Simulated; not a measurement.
# Ta3Ga9Mg4Tm4, PBE: a self-consistent calculation at fixed positions

Program: an electronic-structure code (development build), plane waves with its own PAW datasets. The cell is a stack of two films. It was generated, and needn't be a real material.

## Input

Lengths are in Å, energies in eV and positions fractional. Keys for the starting density, mixing and convergence are left out.

```yaml
crystal:
  lattice:
    - [3.621968, -0.019484, -0.192589]
    - [0.019484, -3.904676, 0.044774]
    - [-1.477303, -0.343453, 29.321523]
  atoms:
    - { symbol: Ta, position: [0.927321, 0.813845, 0.113839] }
    - { symbol: Ta, position: [0.461134, 0.323376, 0.264737] }
    - { symbol: Ta, position: [0.958622, 0.796269, 0.416669] }
    - { symbol: Ga, position: [0.966848, 0.291582, 0.041737] }
    - { symbol: Ga, position: [0.469087, 0.796135, 0.192541] }
    - { symbol: Ga, position: [0.954098, 0.290956, 0.345313] }
    - { symbol: Ga, position: [0.416104, 0.807335, 0.037644] }
    - { symbol: Ga, position: [0.948022, 0.287713, 0.189335] }
    - { symbol: Ga, position: [0.484478, 0.801935, 0.347561] }
    - { symbol: Ga, position: [0.461983, 0.311312, 0.116577] }
    - { symbol: Ga, position: [0.976659, 0.826542, 0.262781] }
    - { symbol: Ga, position: [0.443921, 0.316976, 0.411471] }
    - { symbol: Mg, position: [0.6509, 0.21719, 0.500273] }
    - { symbol: Mg, position: [0.658546, 0.221451, 0.631707] }
    - { symbol: Mg, position: [0.698688, 0.23523, 0.75768] }
    - { symbol: Mg, position: [0.667578, 0.180537, 0.883956] }
    - { symbol: Tm, position: [0.186741, 0.709939, 0.568421] }
    - { symbol: Tm, position: [0.188955, 0.731711, 0.691989] }
    - { symbol: Tm, position: [0.147573, 0.716135, 0.820788] }
    - { symbol: Tm, position: [0.238743, 0.726245, 0.952963] }
kpoints:
  mp_grid: { grid: [5, 5, 1], shift: [0.5, 0.0, 0.0] }
magnetization:
  spin_polarized: false
scf:
  occupations: { method: fermi_dirac, width: 0.068 }
  lower_state_search: "off"
hamiltonian:
  pseudopotentials: { kind: paw }
  xc: pbe
basis:
  ecutwfc: 420
```

## Result

- Free energy: -123183.5520 eV per cell, -6159.1776 eV per atom (its zero depends on the PAW datasets)
- Energy extrapolated to zero smearing: -123183.0702 eV per cell
- Valence electrons: 288
- k-points at the start of the run: 13
- Spin: not polarised

Electrons near each atom are the smooth valence density's integral over a sphere (radii in Å: Ta 1.40, Ga 1.40, Mg 1.40, Tm 1.40). The spheres may overlap, only waves up to 11 Å⁻¹ are summed, and the values aren't ionic charges.

| Atom | Electrons |
|---|---|
| Ta 1 | 11.27 |
| Ta 2 | 11.26 |
| Ta 3 | 11.21 |
| Ga 4 | 12.14 |
| Ga 5 | 12.30 |
| Ga 6 | 12.35 |
| Ga 7 | 12.31 |
| Ga 8 | 12.32 |
| Ga 9 | 12.37 |
| Ga 10 | 12.41 |
| Ga 11 | 12.37 |
| Ga 12 | 12.51 |
| Mg 13 | 8.88 |
| Mg 14 | 9.02 |
| Mg 15 | 8.97 |
| Mg 16 | 8.97 |
| Tm 17 | 20.87 |
| Tm 18 | 20.89 |
| Tm 19 | 20.89 |
| Tm 20 | 20.93 |

Long-wave Fourier components of the smooth valence density, as its integral over the cell times exp(-iG·r), in electrons:

| h k l | d, Å | Re | Im |
|---|---|---|---|
| 0 0 1 | 29.195 | 8.68 | -25.7 |
| 0 0 2 | 14.598 | -12.5 | -5.14 |
| 0 0 3 | 9.732 | 10.7 | -5.94 |
| 0 0 4 | 7.299 | -13.7 | -5.52 |
| 0 0 5 | 5.839 | 17.9 | 4.94 |
| 0 0 6 | 4.866 | -3.83 | -18.3 |
| 0 0 7 | 4.171 | 4.39 | 31.0 |
| 0 1 0 | 3.904 | -5.00 | 37.7 |
| 0 1 1 | 3.881 | -25.3 | 4.22 |
| 0 1 -1 | 3.857 | 29.8 | 13.6 |
| 0 1 2 | 3.794 | -1.02 | 1.52 |
| 0 1 -2 | 3.749 | -1.64 | -1.21 |
| 0 1 3 | 3.654 | -19.8 | 14.0 |
| 0 0 8 | 3.649 | -34.6 | 4.69 |

This state isn't known to be the ground state.
